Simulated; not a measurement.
# S8B4Ba2, a composed functional: a self-consistent calculation at fixed positions

Program: an electronic-structure code (development build), plane waves with its own PAW datasets. The cell is strained, with displaced atoms. It was generated, and needn't be a real material.

## Input

Lengths are in Å, energies in eV and positions fractional. Keys for the starting density, mixing and convergence are left out.

```yaml
crystal:
  lattice:
    - [6.542269, 0.083016, -0.107902]
    - [3.173089, -7.774926, -0.087377]
    - [2.214933, 0.002965, -5.52557]
  atoms:
    - { symbol: S, position: [0.272693, 0.020282, 0.749327] }
    - { symbol: S, position: [0.31279, 0.975202, 0.251971] }
    - { symbol: B, position: [0.872254, 0.741086, 0.626477] }
    - { symbol: B, position: [0.623554, 0.251734, 0.140898] }
    - { symbol: B, position: [0.458216, 0.046318, 0.931062] }
    - { symbol: B, position: [0.48808, 0.966105, 0.442171] }
    - { symbol: S, position: [0.420102, 0.278297, 0.960865] }
    - { symbol: S, position: [0.699293, 0.713212, 0.457027] }
    - { symbol: Ba, position: [0.872277, 0.304179, 0.523683] }
    - { symbol: Ba, position: [0.210929, 0.695544, 0.034507] }
    - { symbol: S, position: [0.678407, 0.091636, 0.341738] }
    - { symbol: S, position: [0.773014, 0.903735, 0.834987] }
    - { symbol: S, position: [0.138341, 0.566882, 0.585099] }
    - { symbol: S, position: [0.714404, 0.4265, 0.066505] }
kpoints:
  mp_grid: { grid: [3, 3, 4], shift: [0.5, 0.0, 0.0] }
magnetization:
  spin_polarized: false
scf:
  occupations: { method: methfessel_paxton, width: 0.1353 }
  lower_state_search: "off"
hamiltonian:
  pseudopotentials: { kind: paw }
  xc: { exchange: { rpbe: 0.73, b88: 0.27 }, correlation: lyp }
basis:
  ecutwfc: 420
```

## Result

- Free energy: -19808.5269 eV per cell, -1414.8948 eV per atom (its zero depends on the PAW datasets)
- Energy extrapolated to zero smearing: -19808.5269 eV per cell
- Valence electrons: 80
- k-points at the start of the run: 19
- Spin: not polarised

Electrons near each atom are the smooth valence density's integral over a sphere (radii in Å: S 1.32, B 1.15, Ba 1.40). The spheres may overlap, only waves up to 11 Å⁻¹ are summed, and the values aren't ionic charges.

| Atom | Electrons |
|---|---|
| S 1 | 5.67 |
| S 2 | 5.71 |
| B 3 | 3.45 |
| B 4 | 3.56 |
| B 5 | 3.32 |
| B 6 | 3.47 |
| S 7 | 5.62 |
| S 8 | 5.56 |
| Ba 9 | 7.36 |
| Ba 10 | 7.35 |
| S 11 | 5.93 |
| S 12 | 5.78 |
| S 13 | 5.56 |
| S 14 | 5.64 |

Long-wave Fourier components of the smooth valence density, as the integral over the cell of the density times exp(-iG·r), in electrons:

| h k l | d, Å | Re | Im |
|---|---|---|---|
| 0 1 0 | 7.814 | 6.87 | -0.18 |
| 1 0 0 | 5.678 | -5.56 | 3.90 |
| 1 1 0 | 5.577 | -3.53 | 2.85 |
| 0 0 1 | 5.488 | -0.29 | 0.06 |
| 1 0 1 | 4.937 | -5.91 | -2.88 |
| 1 1 1 | 4.895 | 5.52 | 1.99 |
| 0 1 1 | 4.511 | -3.10 | -1.72 |
| 0 1 -1 | 4.472 | 2.77 | -1.46 |
| 1 -1 0 | 3.996 | -14.2 | -7.84 |
| 0 2 0 | 3.907 | -0.39 | -0.29 |
| 1 2 0 | 3.891 | -12.4 | -7.50 |
| 1 -1 1 | 3.699 | 0.62 | -2.77 |
| 1 2 1 | 3.647 | 0.24 | 5.39 |
| 1 0 -1 | 3.382 | -8.91 | -11.6 |

This state isn't known to be the ground state.
